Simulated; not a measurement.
# Ag2Bi4O8, PBE: a self-consistent calculation at fixed positions

Program: an electronic-structure code (development build), plane waves with its own PAW datasets. The cell is a known structure type with other elements put in, then strained and with its atoms displaced. It was generated, and needn't be a real material.

## Input

Lengths are in Å, energies in eV and positions fractional. Keys for the starting density, mixing and convergence are left out.

```yaml
crystal:
  lattice:
    - [-0.042082, 0.077788, 5.831552]
    - [4.101071, -4.260638, 2.828301]
    - [4.284581, 4.402066, -2.889719]
  atoms:
    - { symbol: Ag, position: [0.179424, 0.001068, 0.002885] }
    - { symbol: Ag, position: [0.695744, 0.989077, 0.00388] }
    - { symbol: Bi, position: [0.332257, 0.833459, 0.508672] }
    - { symbol: Bi, position: [0.148226, 0.51335, 0.822498] }
    - { symbol: Bi, position: [0.663329, 0.175369, 0.497335] }
    - { symbol: Bi, position: [0.838112, 0.502017, 0.167653] }
    - { symbol: O, position: [0.857889, 0.901297, 0.294745] }
    - { symbol: O, position: [0.761753, 0.69518, 0.907401] }
    - { symbol: O, position: [0.440418, 0.117404, 0.692898] }
    - { symbol: O, position: [0.560466, 0.299689, 0.116164] }
    - { symbol: O, position: [0.240286, 0.104811, 0.300369] }
    - { symbol: O, position: [0.369474, 0.696018, 0.101475] }
    - { symbol: O, position: [0.078337, 0.899323, 0.697127] }
    - { symbol: O, position: [0.969325, 0.297133, 0.904909] }
kpoints:
  mp_grid: { grid: [4, 3, 3], shift: [0.0, 0.0, 0.0] }
magnetization:
  spin_polarized: false
scf:
  occupations: { method: fermi_dirac }
  lower_state_search: "off"
hamiltonian:
  pseudopotentials: { kind: paw }
  xc: pbe
basis:
  ecutwfc: 420
```

## Result

- Free energy: -69294.4793 eV per cell, -4949.6057 eV per atom (its zero depends on the PAW datasets)
- Energy extrapolated to zero smearing: -69294.4137 eV per cell
- Valence electrons: 146
- k-points at the start of the run: 19
- Spin: not polarised

Electrons near each atom are the smooth valence density's integral over a sphere (radii in Å: Ag 1.40, Bi 1.40, O 0.95). The spheres may overlap, only waves up to 11 Å⁻¹ are summed, and the values aren't ionic charges.

| Atom | Electrons |
|---|---|
| Ag 1 | 19.05 |
| Ag 2 | 19.05 |
| Bi 3 | 12.76 |
| Bi 4 | 12.65 |
| Bi 5 | 12.64 |
| Bi 6 | 12.74 |
| O 7 | 5.69 |
| O 8 | 5.76 |
| O 9 | 5.62 |
| O 10 | 5.62 |
| O 11 | 5.66 |
| O 12 | 5.66 |
| O 13 | 5.68 |
| O 14 | 5.71 |

Long-wave Fourier components of the smooth valence density, as its integral over the cell times exp(-iG·r), in electrons:

| h k l | d, Å | Re | Im |
|---|---|---|---|
| 0 0 1 | 6.151 | 31.7 | -0.95 |
| 0 1 0 | 5.949 | 31.4 | 1.10 |
| 1 0 0 | 4.910 | 3.16 | -0.23 |
| 1 0 -1 | 4.820 | 0.09 | 1.59 |
| 1 1 -1 | 4.790 | -1.85 | -0.08 |
| 1 1 0 | 4.752 | 0.28 | -1.14 |
| 0 1 -1 | 4.367 | 1.45 | 3.09 |
| 0 1 1 | 4.191 | -1.04 | 1.43 |
| 1 0 1 | 3.283 | 23.8 | 11.1 |
| 1 -1 0 | 3.241 | -17.5 | -9.80 |
| 1 1 -2 | 3.232 | 19.3 | 7.40 |
| 1 0 -2 | 3.203 | -17.0 | -8.53 |
| 1 1 1 | 3.197 | -18.9 | -9.33 |
| 1 -1 -1 | 3.178 | 19.7 | 12.2 |

This state isn't known to be the ground state.
